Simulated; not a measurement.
# Te8Na8K8, PBE: a self-consistent calculation at fixed positions

Program: an electronic-structure code (development build), plane waves with its own PAW datasets. The cell is a crystal's, with a point defect. It was generated, and needn't be a real material.

## Input

Lengths are in Å, energies in eV and positions fractional. Keys for the starting density, mixing and convergence are left out.

```yaml
crystal:
  lattice:
    - [8.559602, 0.004252, -0.051772]
    - [0.005124, 10.383813, 0.005007]
    - [-0.056292, 0.004518, 9.306505]
  atoms:
    - { symbol: Te, position: [0.296273, 0.123648, 0.896888] }
    - { symbol: Te, position: [0.291093, 0.623102, 0.892757] }
    - { symbol: Te, position: [0.216651, 0.385523, 0.391489] }
    - { symbol: Te, position: [0.212123, 0.876528, 0.394193] }
    - { symbol: Na, position: [0.773811, 0.116088, 0.597761] }
    - { symbol: Te, position: [0.787159, 0.633601, 0.612233] }
    - { symbol: Te, position: [0.718056, 0.375388, 0.110002] }
    - { symbol: Te, position: [0.708249, 0.88255, 0.114775] }
    - { symbol: K, position: [0.022444, 0.13095, 0.180773] }
    - { symbol: K, position: [0.015534, 0.627824, 0.170251] }
    - { symbol: K, position: [0.483889, 0.37054, 0.685228] }
    - { symbol: K, position: [0.478991, 0.876981, 0.684505] }
    - { symbol: K, position: [0.512085, 0.122829, 0.311911] }
    - { symbol: K, position: [0.518525, 0.632156, 0.320574] }
    - { symbol: K, position: [0.989973, 0.374646, 0.820591] }
    - { symbol: K, position: [0.990563, 0.879344, 0.813219] }
    - { symbol: Na, position: [0.139476, 0.122283, 0.57537] }
    - { symbol: Na, position: [0.148638, 0.626901, 0.586264] }
    - { symbol: Te, position: [0.348034, 0.386378, 0.076596] }
    - { symbol: Na, position: [0.357169, 0.871045, 0.075535] }
    - { symbol: Na, position: [0.64647, 0.123604, 0.929418] }
    - { symbol: Na, position: [0.639028, 0.623883, 0.91757] }
    - { symbol: Na, position: [0.856892, 0.374224, 0.427286] }
    - { symbol: Na, position: [0.857552, 0.864907, 0.433033] }
kpoints:
  mp_grid: { grid: [2, 2, 2], shift: [0.0, 0.0, 0.5] }
magnetization:
  spin_polarized: false
scf:
  occupations: { method: fermi_dirac }
  lower_state_search: "off"
hamiltonian:
  pseudopotentials: { kind: paw }
  xc: pbe
basis:
  ecutwfc: 420
```

## Result

- Free energy: -80049.9886 eV per cell, -3335.4162 eV per atom (its zero depends on the PAW datasets)
- Energy extrapolated to zero smearing: -80049.8407 eV per cell
- Valence electrons: 272
- k-points at the start of the run: 4
- Spin: not polarised

Electrons near each atom are the smooth valence density's integral over a sphere (radii in Å: Te 1.40, Na 1.40, K 1.40). The spheres may overlap, only waves up to 11 Å⁻¹ are summed, and the values aren't ionic charges.

| Atom | Electrons |
|---|---|
| Te 1 | 14.12 |
| Te 2 | 14.14 |
| Te 3 | 14.11 |
| Te 4 | 14.15 |
| Na 5 | 8.36 |
| Te 6 | 14.16 |
| Te 7 | 14.12 |
| Te 8 | 14.15 |
| K 9 | 7.82 |
| K 10 | 7.82 |
| K 11 | 7.82 |
| K 12 | 7.83 |
| K 13 | 7.82 |
| K 14 | 7.82 |
| K 15 | 7.82 |
| K 16 | 7.82 |
| Na 17 | 8.25 |
| Na 18 | 8.27 |
| Te 19 | 14.03 |
| Na 20 | 8.28 |
| Na 21 | 8.28 |
| Na 22 | 8.26 |
| Na 23 | 8.26 |
| Na 24 | 8.29 |

Long-wave Fourier components of the smooth valence density, as the integral over the cell of the density times exp(-iG·r), in electrons:

| h k l | d, Å | Re | Im |
|---|---|---|---|
| 0 1 0 | 10.384 | -9.01 | 2.35 |
| 0 0 1 | 9.306 | 11.3 | -6.73 |
| 1 0 0 | 8.559 | -6.90 | -12.8 |
| 0 1 1 | 6.934 | -8.12 | -9.77 |
| 0 1 -1 | 6.927 | 4.14 | -8.00 |
| 1 1 0 | 6.608 | -6.51 | 4.40 |
| 1 -1 0 | 6.601 | 7.05 | -1.55 |
| 1 0 -1 | 6.338 | -35.0 | -1.87 |
| 1 0 1 | 6.262 | -31.2 | -0.53 |
| 1 1 -1 | 5.410 | -0.73 | 7.99 |
| 1 -1 -1 | 5.410 | -5.34 | 4.98 |
| 1 1 1 | 5.366 | 5.85 | 3.41 |
| 1 -1 1 | 5.359 | 5.25 | 6.32 |
| 0 2 0 | 5.192 | 2.98 | 10.6 |

This state isn't known to be the ground state.
